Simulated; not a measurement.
# W6Li3, r2SCAN: a self-consistent calculation at fixed positions

Program: an electronic-structure code (development build), plane waves with its own PAW datasets. The cell is a slab in vacuum. It was generated, and needn't be a real material.

## Input

Lengths are in Å, energies in eV and positions fractional. Keys for the starting density, mixing and convergence are left out.

```yaml
crystal:
  lattice:
    - [3.912244, 0.0, 0.0]
    - [1.832937, -6.547266, 0.0]
    - [0.0, 0.0, 15.89976]
  atoms:
    - { symbol: W, position: [0.726267, 0.131902, 0.029424] }
    - { symbol: W, position: [0.407202, 0.691521, 0.143689] }
    - { symbol: W, position: [0.160779, 0.212309, 0.253859] }
    - { symbol: W, position: [0.094063, 0.386124, 0.087271] }
    - { symbol: W, position: [0.752775, 0.982076, 0.197471] }
    - { symbol: W, position: [0.620375, 0.499926, 0.299596] }
    - { symbol: Li, position: [0.845519, 0.773701, 0.053597] }
    - { symbol: Li, position: [0.584255, 0.316762, 0.178302] }
    - { symbol: Li, position: [0.396374, 0.844717, 0.276469] }
kpoints:
  mp_grid: { grid: [5, 3, 1], shift: [0.0, 0.0, 0.0] }
magnetization:
  spin_polarized: false
scf:
  occupations: { method: fermi_dirac }
  lower_state_search: "off"
hamiltonian:
  pseudopotentials: { kind: paw }
  xc: r2scan
basis:
  ecutwfc: 500
```

## Result

- Free energy: -62977.2443 eV per cell, -6997.4716 eV per atom (its zero depends on the PAW datasets)
- Energy extrapolated to zero smearing: -62977.1063 eV per cell
- Valence electrons: 93
- k-points at the start of the run: 8
- Spin: not polarised

Electrons near each atom are the smooth valence density's integral over a sphere (radii in Å: W 1.40, Li 1.40). The spheres may overlap, only waves up to 11 Å⁻¹ are summed, and the values aren't ionic charges.

| Atom | Electrons |
|---|---|
| W 1 | 12.17 |
| W 2 | 12.30 |
| W 3 | 12.53 |
| W 4 | 12.27 |
| W 5 | 12.51 |
| W 6 | 12.22 |
| Li 7 | 3.39 |
| Li 8 | 4.63 |
| Li 9 | 3.83 |

Long-wave Fourier components of the smooth valence density, as its integral over the cell times exp(-iG·r), in electrons:

| h k l | d, Å | Re | Im |
|---|---|---|---|
| 0 0 1 | 15.900 | 37.0 | -66.4 |
| 0 0 2 | 7.950 | -20.5 | -31.0 |
| 0 1 0 | 6.547 | -1.77 | -13.6 |
| 0 1 1 | 6.054 | -2.06 | -3.43 |
| 0 1 -1 | 6.054 | 10.9 | -9.73 |
| 0 0 3 | 5.300 | -1.25 | 2.87 |
| 0 1 2 | 5.054 | 2.30 | -5.58 |
| 0 1 -2 | 5.054 | 0.42 | 1.31 |
| 0 1 3 | 4.119 | -1.69 | -4.04 |
| 0 1 -3 | 4.119 | -7.88 | -18.8 |
| 0 0 4 | 3.975 | 9.70 | -11.8 |
| 1 0 0 | 3.767 | -5.35 | 7.94 |
| 1 1 0 | 3.729 | 3.71 | -2.41 |
| 1 0 1 | 3.666 | 4.99 | 11.1 |

This state isn't known to be the ground state.
